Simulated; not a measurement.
# F2O4S2K2, r2SCAN: a self-consistent calculation at fixed positions

Program: an electronic-structure code (development build), plane waves with its own PAW datasets. The cell is a known structure type with other elements put in, then strained and with its atoms displaced. It was generated, and needn't be a real material.

## Input

Lengths are in Å, energies in eV and positions fractional. Keys for the starting density, mixing and convergence are left out.

```yaml
crystal:
  lattice:
    - [6.879171, -0.00955, 0.015851]
    - [-0.007845, 5.758575, 0.019974]
    - [-1.341019, 0.017615, 4.5131]
  atoms:
    - { symbol: F, position: [0.88107, 0.254994, 0.779709] }
    - { symbol: F, position: [0.128201, 0.741704, 0.24236] }
    - { symbol: O, position: [0.688419, 0.071534, 0.310939] }
    - { symbol: O, position: [0.308864, 0.543817, 0.659217] }
    - { symbol: O, position: [0.303037, 0.934341, 0.673017] }
    - { symbol: O, position: [0.662732, 0.459545, 0.3346] }
    - { symbol: S, position: [0.82682, 0.248628, 0.398443] }
    - { symbol: S, position: [0.160237, 0.755962, 0.556619] }
    - { symbol: K, position: [0.271067, 0.272606, 0.156852] }
    - { symbol: K, position: [0.726811, 0.760703, 0.894437] }
kpoints:
  mp_grid: { grid: [3, 3, 4], shift: [0.5, 0.5, 0.0] }
magnetization:
  spin_polarized: false
scf:
  occupations: { method: fermi_dirac }
  lower_state_search: "off"
hamiltonian:
  pseudopotentials: { kind: paw }
  xc: r2scan
basis:
  ecutwfc: 500
```

## Result

- Free energy: -8790.3869 eV per cell, -879.0387 eV per atom (its zero depends on the PAW datasets)
- Energy extrapolated to zero smearing: -8790.3869 eV per cell
- Valence electrons: 68
- k-points at the start of the run: 19
- Spin: not polarised

Electrons near each atom are the smooth valence density's integral over a sphere (radii in Å: F 0.96, O 0.95, S 1.32, K 1.40). The spheres may overlap, only waves up to 11 Å⁻¹ are summed, and the values aren't ionic charges.

| Atom | Electrons |
|---|---|
| F 1 | 6.76 |
| F 2 | 7.00 |
| O 3 | 6.07 |
| O 4 | 5.82 |
| O 5 | 6.02 |
| O 6 | 5.73 |
| S 7 | 7.85 |
| S 8 | 9.18 |
| K 9 | 7.81 |
| K 10 | 7.80 |

Long-wave Fourier components of the smooth valence density, as its integral over the cell times exp(-iG·r), in electrons:

| h k l | d, Å | Re | Im |
|---|---|---|---|
| 1 0 0 | 6.599 | 2.95 | -0.68 |
| 0 1 0 | 5.758 | -1.71 | -0.08 |
| 0 0 1 | 4.516 | -6.54 | -2.61 |
| 1 0 -1 | 4.343 | -1.83 | 2.12 |
| 1 -1 0 | 4.340 | -7.69 | 1.34 |
| 1 1 0 | 4.337 | 9.64 | 1.77 |
| 0 1 1 | 3.566 | -4.72 | 0.96 |
| 0 1 -1 | 3.542 | 6.55 | -1.19 |
| 1 -1 -1 | 3.479 | 21.6 | 3.01 |
| 1 1 -1 | 3.455 | -25.7 | -0.21 |
| 1 0 1 | 3.316 | 3.02 | 3.93 |
| 2 0 0 | 3.299 | -25.6 | -1.69 |
| 2 0 -1 | 3.116 | 19.4 | 0.06 |
| 1 1 1 | 2.879 | -1.64 | -0.52 |

This state isn't known to be the ground state.
